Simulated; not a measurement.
# K2F4Cd, r2SCAN with spin-orbit coupling: a self-consistent calculation at fixed positions

Program: an electronic-structure code (development build), plane waves with its own PAW datasets. The cell is a known structure type with other elements put in, at an estimated volume. It was generated, and needn't be a real material.

## Input

Lengths are in Å, energies in eV and positions fractional. Keys for the starting density, mixing and convergence are left out.

```yaml
crystal:
  lattice:
    - [0.0, 4.119253, 0.0]
    - [4.119253, 0.0, 0.0]
    - [2.059627, 2.059627, -6.653436]
  atoms:
    - { symbol: K, position: [0.3538, 0.3538, 0.2924] }
    - { symbol: K, position: [0.6462, 0.6462, 0.7076] }
    - { symbol: F, position: [0.0, 0.5, 0.0] }
    - { symbol: F, position: [0.5, 0.0, 0.0] }
    - { symbol: Cd, position: [0.0, 0.0, 0.0] }
    - { symbol: F, position: [0.1546, 0.1546, 0.6908] }
    - { symbol: F, position: [0.8454, 0.8454, 0.3092] }
kpoints:
  mp_grid: { grid: [5, 5, 3], shift: [0.5, 0.5, 0.5] }
magnetization:
  noncollinear: true
  spin_orbit: true
scf:
  occupations: { method: fermi_dirac }
hamiltonian:
  pseudopotentials: { kind: paw_fr }
  xc: r2scan
basis:
  ecutwfc: 500
```

## Result

- Free energy: -14589.8091 eV per cell, -2084.2584 eV per atom (its zero depends on the PAW datasets)
- Energy extrapolated to zero smearing: -14589.8091 eV per cell
- Valence electrons: 66
- k-points at the start of the run: 24
- Spin: spinor wavefunctions, with every site's spin moment under 0.01 μB

Electrons near each atom are the smooth valence density's integral over a sphere (radii in Å: K 1.40, F 0.96, Cd 1.40). The spheres may overlap, only waves up to 11 Å⁻¹ are summed, and the values aren't ionic charges.

| Atom | Electrons |
|---|---|
| K 1 | 7.83 |
| K 2 | 7.83 |
| F 3 | 6.81 |
| F 4 | 6.81 |
| Cd 5 | 19.29 |
| F 6 | 6.75 |
| F 7 | 6.75 |

Long-wave Fourier components of the smooth valence density, as its integral over the cell times exp(-iG·r), in electrons:

| h k l | d, Å | Re | Im |
|---|---|---|---|
| 0 0 1 | 6.653 | 22.7 | 0.00 |
| 0 1 0 | 3.935 | 15.1 | 0.00 |
| 0 1 1 | 3.935 | 15.1 | 0.00 |
| 1 0 0 | 3.935 | 15.1 | 0.00 |
| 1 0 1 | 3.935 | 15.1 | 0.00 |
| 0 0 2 | 3.327 | 7.85 | 0.00 |
| 0 1 2 | 3.018 | 12.1 | 0.00 |
| 0 1 -1 | 3.018 | 12.1 | 0.00 |
| 1 0 2 | 3.018 | 12.1 | 0.00 |
| 1 0 -1 | 3.018 | 12.1 | 0.00 |
| 1 1 1 | 2.913 | 23.1 | 0.00 |
| 1 -1 0 | 2.913 | 23.1 | 0.00 |
| 1 1 0 | 2.668 | -4.11 | 0.00 |
| 1 1 2 | 2.668 | -4.11 | 0.00 |

This state isn't known to be the ground state.
